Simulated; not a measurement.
# S8Tl4Au2P2, revPBE: a self-consistent calculation at fixed positions

Program: an electronic-structure code (development build), plane waves with its own PAW datasets. The cell is a known structure type with other elements put in, at an estimated volume, with no exact symmetry. It was generated, and needn't be a real material.

## Input

Lengths are in Å, energies in eV and positions fractional. Keys for the starting density, mixing and convergence are left out.

```yaml
crystal:
  lattice:
    - [6.48587612, -0.01458987, -0.02742977]
    - [-0.01506393, 6.74843938, -0.01086701]
    - [-0.6571737, -0.01355502, 9.47926431]
  atoms:
    - { symbol: S, position: [0.863217, 0.481423, 0.232731] }
    - { symbol: S, position: [0.13001, 0.988513, 0.769622] }
    - { symbol: S, position: [0.145331, 0.538537, 0.787906] }
    - { symbol: S, position: [0.870836, 0.974544, 0.243362] }
    - { symbol: Tl, position: [0.413693, 0.212941, 0.133901] }
    - { symbol: Tl, position: [0.580186, 0.759769, 0.853587] }
    - { symbol: S, position: [0.307465, 0.237628, 0.497601] }
    - { symbol: S, position: [0.699617, 0.745622, 0.479574] }
    - { symbol: Au, position: [0.986428, 0.519244, 0.010868] }
    - { symbol: Au, position: [0.019389, 0.011821, 0.014001] }
    - { symbol: P, position: [0.256278, 0.264876, 0.743242] }
    - { symbol: P, position: [0.748209, 0.729515, 0.273725] }
    - { symbol: Tl, position: [0.78774, 0.312295, 0.549866] }
    - { symbol: Tl, position: [0.172384, 0.779017, 0.444551] }
    - { symbol: S, position: [0.59331, 0.259292, 0.818985] }
    - { symbol: S, position: [0.42777, 0.767317, 0.149655] }
kpoints:
  mp_grid: { grid: [3, 3, 2], shift: [0.0, 0.0, 0.0] }
magnetization:
  spin_polarized: false
scf:
  occupations: { method: fermi_dirac }
  lower_state_search: "off"
hamiltonian:
  pseudopotentials: { kind: paw }
  xc: revpbe
basis:
  ecutwfc: 420
```

## Result

- Free energy: -80893.2303 eV per cell, -5055.8269 eV per atom (its zero depends on the PAW datasets)
- Energy extrapolated to zero smearing: -80893.2262 eV per cell
- Valence electrons: 148
- k-points at the start of the run: 10
- Spin: not polarised

Electrons near each atom are the smooth valence density's integral over a sphere (radii in Å: S 1.32, Tl 1.40, Au 1.40, P 1.39). The spheres may overlap, only waves up to 11 Å⁻¹ are summed, and the values aren't ionic charges.

| Atom | Electrons |
|---|---|
| S 1 | 5.72 |
| S 2 | 5.40 |
| S 3 | 5.46 |
| S 4 | 5.70 |
| Tl 5 | 11.14 |
| Tl 6 | 11.14 |
| S 7 | 5.14 |
| S 8 | 5.46 |
| Au 9 | 17.83 |
| Au 10 | 17.75 |
| P 11 | 5.02 |
| P 12 | 6.02 |
| Tl 13 | 11.17 |
| Tl 14 | 11.17 |
| S 15 | 5.23 |
| S 16 | 5.22 |

Long-wave Fourier components of the smooth valence density, as the integral over the cell of the density times exp(-iG·r), in electrons:

| h k l | d, Å | Re | Im |
|---|---|---|---|
| 0 0 1 | 9.476 | 24.9 | -3.00 |
| 0 1 0 | 6.748 | 0.83 | 3.53 |
| 1 0 0 | 6.468 | 23.1 | 0.46 |
| 1 0 -1 | 5.535 | 11.3 | 1.03 |
| 0 1 -1 | 5.505 | -1.98 | 4.38 |
| 0 1 1 | 5.489 | 8.47 | -3.12 |
| 1 0 1 | 5.169 | 16.6 | -7.56 |
| 0 0 2 | 4.738 | 24.3 | -1.75 |
| 1 -1 0 | 4.681 | -0.44 | -13.6 |
| 1 1 0 | 4.659 | -4.01 | -6.35 |
| 1 -1 -1 | 4.284 | 18.1 | 4.42 |
| 1 1 -1 | 4.275 | -18.7 | -3.31 |
| 1 -1 1 | 4.114 | 0.35 | 2.26 |
| 1 1 1 | 4.093 | -7.10 | 2.26 |

This state isn't known to be the ground state.
